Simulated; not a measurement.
# O3TiNi, r2SCAN: a self-consistent calculation at fixed positions

Program: an electronic-structure code (development build), plane waves with its own PAW datasets. The cell is a known structure type with other elements put in, at an estimated volume, with no exact symmetry. It was generated, and needn't be a real material.

## Input

Lengths are in Å, energies in eV and positions fractional. Keys for the starting density, mixing and convergence are left out.

```yaml
crystal:
  lattice:
    - [4.93617248, 0.0, 0.0]
    - [2.36054535, 4.8248737, 0.0]
    - [-2.39248143, 1.14012384, 4.10626225]
  atoms:
    - { symbol: O, position: [0.3546, 0.2248, 0.9717] }
    - { symbol: Ti, position: [0.2087, 0.9368, 0.852] }
    - { symbol: O, position: [0.0112, 0.7636, 0.5628] }
    - { symbol: O, position: [0.2734, 0.7679, 0.2073] }
    - { symbol: Ni, position: [0.2214, 0.429, 0.3612] }
kpoints:
  mp_grid: { grid: [5, 4, 5], shift: [0.0, 0.0, 0.5] }
magnetization:
  spin_polarized: false
scf:
  occupations: { method: fermi_dirac }
  lower_state_search: "off"
hamiltonian:
  pseudopotentials: { kind: paw }
  xc: r2scan
basis:
  ecutwfc: 500
```

## Result

- Free energy: -10051.3925 eV per cell, -2010.2785 eV per atom (its zero depends on the PAW datasets)
- Energy extrapolated to zero smearing: -10051.3154 eV per cell
- Valence electrons: 48
- k-points at the start of the run: 51
- Spin: not polarised

Electrons near each atom are the smooth valence density's integral over a sphere (radii in Å: O 0.95, Ti 1.40, Ni 1.38). The spheres may overlap, only waves up to 11 Å⁻¹ are summed, and the values aren't ionic charges.

| Atom | Electrons |
|---|---|
| O 1 | 5.48 |
| Ti 2 | 11.71 |
| O 3 | 5.59 |
| O 4 | 5.60 |
| Ni 5 | 16.85 |

Long-wave Fourier components of the smooth valence density, as the integral over the cell of the density times exp(-iG·r), in electrons:

| h k l | d, Å | Re | Im |
|---|---|---|---|
| 0 1 0 | 4.649 | -3.72 | 2.32 |
| 0 0 1 | 4.106 | -2.77 | -6.82 |
| 1 0 -1 | 4.067 | 0.19 | -2.60 |
| 1 1 0 | 4.066 | -2.31 | 11.9 |
| 1 0 0 | 3.725 | 5.98 | -31.8 |
| 1 1 -1 | 3.606 | -5.85 | -19.1 |
| 0 1 1 | 3.591 | 9.85 | 13.2 |
| 0 1 -1 | 2.736 | 14.9 | -15.4 |
| 1 -1 -1 | 2.706 | -18.3 | -12.3 |
| 1 2 0 | 2.659 | 15.7 | -0.53 |
| 1 1 1 | 2.479 | 12.6 | -6.72 |
| 2 1 -1 | 2.467 | -11.2 | -4.35 |
| 1 0 -2 | 2.443 | -16.2 | 3.52 |
| 1 -1 0 | 2.383 | 1.17 | -0.83 |

This state isn't known to be the ground state. Spin polarisation was switched off, and a magnetic state may lie much lower.
